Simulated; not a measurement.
# Y2Ge2Be2, PBE with spin-orbit coupling: a self-consistent calculation at fixed positions

Program: an electronic-structure code (development build), plane waves with its own PAW datasets. The cell is a known structure type with other elements put in, at an estimated volume, with no exact symmetry. It was generated, and needn't be a real material.

## Input

Lengths are in Å, energies in eV and positions fractional. Keys for the starting density, mixing and convergence are left out.

```yaml
crystal:
  lattice:
    - [3.82876535, 0.01621364, 0.00359314]
    - [1.89348726, -4.82454012, -0.06370086]
    - [-0.00511404, -0.07233098, -5.40834006]
  atoms:
    - { symbol: "Y", position: [0.299888, 0.39982, 0.756915] }
    - { symbol: "Y", position: [0.705471, 0.592537, 0.263617] }
    - { symbol: Ge, position: [0.576106, 0.805709, 0.743738] }
    - { symbol: Ge, position: [0.382312, 0.216984, 0.260521] }
    - { symbol: Be, position: [0.992958, 0.992957, 0.015601] }
    - { symbol: Be, position: [0.006447, 0.002109, 0.482456] }
kpoints:
  mp_grid: { grid: [5, 4, 4], shift: [0.0, 0.5, 0.5] }
magnetization:
  noncollinear: true
  spin_orbit: true
scf:
  occupations: { method: gaussian, width: 0.2741 }
hamiltonian:
  pseudopotentials: { kind: paw_fr }
  xc: pbe
basis:
  ecutwfc: 420
```

## Result

- Free energy: -16476.0054 eV per cell, -2746.0009 eV per atom (its zero depends on the PAW datasets)
- Energy extrapolated to zero smearing: -16475.9432 eV per cell
- Valence electrons: 54
- k-points at the start of the run: 40
- Spin: spinor wavefunctions, with every site's spin moment under 0.01 μB

Electrons near each atom are the smooth valence density's integral over a sphere (radii in Å: Y 1.40, Ge 1.40, Be 1.31). The spheres may overlap, only waves up to 11 Å⁻¹ are summed, and the values aren't ionic charges.

| Atom | Electrons |
|---|---|
| Y 1 | 9.09 |
| Y 2 | 9.17 |
| Ge 3 | 13.22 |
| Ge 4 | 13.29 |
| Be 5 | 1.73 |
| Be 6 | 1.85 |

Long-wave Fourier components of the smooth valence density, as its integral over the cell times exp(-iG·r), in electrons:

| h k l | d, Å | Re | Im |
|---|---|---|---|
| 0 0 1 | 5.407 | -1.66 | -0.27 |
| 0 1 0 | 4.831 | -4.11 | -0.73 |
| 0 1 1 | 3.652 | -13.3 | 1.34 |
| 1 0 0 | 3.570 | -19.3 | -2.23 |
| 0 1 -1 | 3.555 | 13.1 | -1.57 |
| 1 1 0 | 3.549 | -18.5 | -0.99 |
| 1 0 -1 | 2.995 | 1.84 | 1.44 |
| 1 1 1 | 2.978 | 3.13 | 1.12 |
| 1 0 1 | 2.963 | -0.21 | -2.11 |
| 1 1 -1 | 2.956 | -1.49 | 0.11 |
| 0 0 2 | 2.703 | -26.5 | 1.69 |
| 1 -1 0 | 2.475 | 12.4 | 0.86 |
| 1 2 0 | 2.454 | 13.6 | 0.17 |
| 0 2 0 | 2.416 | -11.0 | 2.18 |

This state isn't known to be the ground state.
